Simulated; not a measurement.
# CoSiFe2, r2SCAN: a self-consistent calculation at fixed positions

Program: an electronic-structure code (development build), plane waves with its own PAW datasets. The cell is a known structure type with other elements put in, at an estimated volume. It was generated, and needn't be a real material.

## Input

Lengths are in Å, energies in eV and positions fractional. Keys for the starting density, mixing and convergence are left out.

```yaml
crystal:
  lattice:
    - [0.0, 2.863001, 2.863001]
    - [2.863001, 0.0, 2.863001]
    - [2.863001, 2.863001, 0.0]
  atoms:
    - { symbol: Co, position: [0.5, 0.5, 0.5], spin: 3.0 }
    - { symbol: Si, position: [0.0, 0.0, 0.0] }
    - { symbol: Fe, position: [0.25, 0.25, 0.25], spin: 4.0 }
    - { symbol: Fe, position: [0.75, 0.75, 0.75], spin: 4.0 }
kpoints:
  mp_grid: { grid: [5, 5, 5], shift: [0.0, 0.0, 0.0] }
magnetization:
  spin_polarized: true
scf:
  occupations: { method: fermi_dirac }
hamiltonian:
  pseudopotentials: { kind: paw }
  xc: r2scan
basis:
  ecutwfc: 500
```

## Result

- Free energy: -14742.9495 eV per cell, -3685.7374 eV per atom (its zero depends on the PAW datasets)
- Energy extrapolated to zero smearing: -14742.9010 eV per cell
- Valence electrons: 53
- k-points at the start of the run: 10
- Spin: collinear
- Total spin moment of the cell: about 6.7 μB

Electrons near each atom are the smooth valence density's integral over a sphere (radii in Å: Co 1.39, Si 1.40, Fe 1.40). The spheres may overlap, only waves up to 11 Å⁻¹ are summed, and the values aren't ionic charges. The spin moments are the program's own, from other spheres that don't overlap.

| Atom | Electrons | Spin moment, μB |
|---|---|---|
| Co 1 | 16.85 | 2.10 |
| Si 2 | 3.66 | -0.06 |
| Fe 3 | 15.96 | 2.46 |
| Fe 4 | 15.96 | 2.46 |

Long-wave Fourier components of the smooth valence density, as the integral over the cell of the density times exp(-iG·r), in electrons:

| h k l | d, Å | Re | Im |
|---|---|---|---|
| 0 0 1 | 3.306 | -11.8 | 0.00 |
| 0 1 0 | 3.306 | -11.8 | 0.00 |
| 1 0 0 | 3.306 | -11.8 | 0.00 |
| 1 1 1 | 3.306 | -11.8 | 0.00 |
| 0 1 1 | 2.863 | -9.12 | 0.00 |
| 1 0 1 | 2.863 | -9.12 | 0.00 |
| 1 1 0 | 2.863 | -9.12 | 0.00 |
| 0 1 -1 | 2.024 | 26.5 | 0.00 |
| 1 0 -1 | 2.024 | 26.5 | 0.00 |
| 1 1 2 | 2.024 | 26.5 | 0.00 |
| 1 2 1 | 2.024 | 26.5 | 0.00 |
| 1 -1 0 | 2.024 | 26.5 | 0.00 |
| 2 1 1 | 2.024 | 26.5 | 0.00 |
| 0 1 2 | 1.726 | -8.46 | 0.00 |

This state isn't known to be the ground state.
